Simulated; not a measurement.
# In8Pt2, r2SCAN: a self-consistent calculation at fixed positions

Program: an electronic-structure code (development build), plane waves with its own PAW datasets. The cell is a known structure type with other elements put in, at an estimated volume, with no exact symmetry. It was generated, and needn't be a real material.

## Input

Lengths are in Å, energies in eV and positions fractional. Keys for the starting density, mixing and convergence are left out.

```yaml
crystal:
  lattice:
    - [6.34564229, -0.00575779, 0.03656646]
    - [-0.00575779, 6.37957837, 0.06343845]
    - [0.0328027, 0.05690894, 5.54540342]
  atoms:
    - { symbol: In, position: [0.161986, 0.62143, 0.291155] }
    - { symbol: In, position: [0.326692, 0.122712, 0.216622] }
    - { symbol: In, position: [0.819003, 0.279557, 0.216944] }
    - { symbol: In, position: [0.717989, 0.811818, 0.237904] }
    - { symbol: In, position: [0.166197, 0.346024, 0.731165] }
    - { symbol: In, position: [0.333129, 0.829308, 0.773598] }
    - { symbol: In, position: [0.831942, 0.696063, 0.785538] }
    - { symbol: In, position: [0.658507, 0.18332, 0.778313] }
    - { symbol: Pt, position: [0.008131, 0.013058, 0.99579] }
    - { symbol: Pt, position: [0.444449, 0.476294, 0.981813] }
kpoints:
  mp_grid: { grid: [3, 3, 3], shift: [0.0, 0.0, 0.5] }
magnetization:
  spin_polarized: false
scf:
  occupations: { method: fermi_dirac }
  lower_state_search: "off"
hamiltonian:
  pseudopotentials: { kind: paw }
  xc: r2scan
basis:
  ecutwfc: 500
```

## Result

- Free energy: -69968.2946 eV per cell, -6996.8295 eV per atom (its zero depends on the PAW datasets)
- Energy extrapolated to zero smearing: -69968.2101 eV per cell
- Valence electrons: 140
- k-points at the start of the run: 14
- Spin: not polarised

Electrons near each atom are the smooth valence density's integral over a sphere (radii in Å: In 1.40, Pt 1.40). The spheres may overlap, only waves up to 11 Å⁻¹ are summed, and the values aren't ionic charges.

| Atom | Electrons |
|---|---|
| In 1 | 11.48 |
| In 2 | 11.61 |
| In 3 | 11.64 |
| In 4 | 11.55 |
| In 5 | 11.64 |
| In 6 | 11.56 |
| In 7 | 11.55 |
| In 8 | 11.59 |
| Pt 9 | 17.46 |
| Pt 10 | 17.31 |

Long-wave Fourier components of the smooth valence density, as its integral over the cell times exp(-iG·r), in electrons:

| h k l | d, Å | Re | Im |
|---|---|---|---|
| 0 1 0 | 6.379 | 2.07 | -3.45 |
| 1 0 0 | 6.345 | 3.56 | -4.84 |
| 0 0 1 | 5.544 | 37.8 | 2.40 |
| 1 -1 0 | 4.503 | 11.3 | 4.43 |
| 1 1 0 | 4.494 | 8.73 | 9.94 |
| 0 1 1 | 4.227 | 3.70 | -8.18 |
| 1 0 1 | 4.199 | 0.86 | -3.77 |
| 1 0 -1 | 4.151 | -4.37 | 4.47 |
| 0 1 -1 | 4.143 | 5.47 | -1.65 |
| 1 1 1 | 3.530 | 22.1 | 2.84 |
| 1 -1 -1 | 3.506 | 23.8 | -1.82 |
| 1 -1 1 | 3.485 | 24.2 | -0.45 |
| 1 1 -1 | 3.453 | 22.6 | -0.57 |
| 0 2 0 | 3.189 | -8.63 | -2.70 |

This state isn't known to be the ground state.
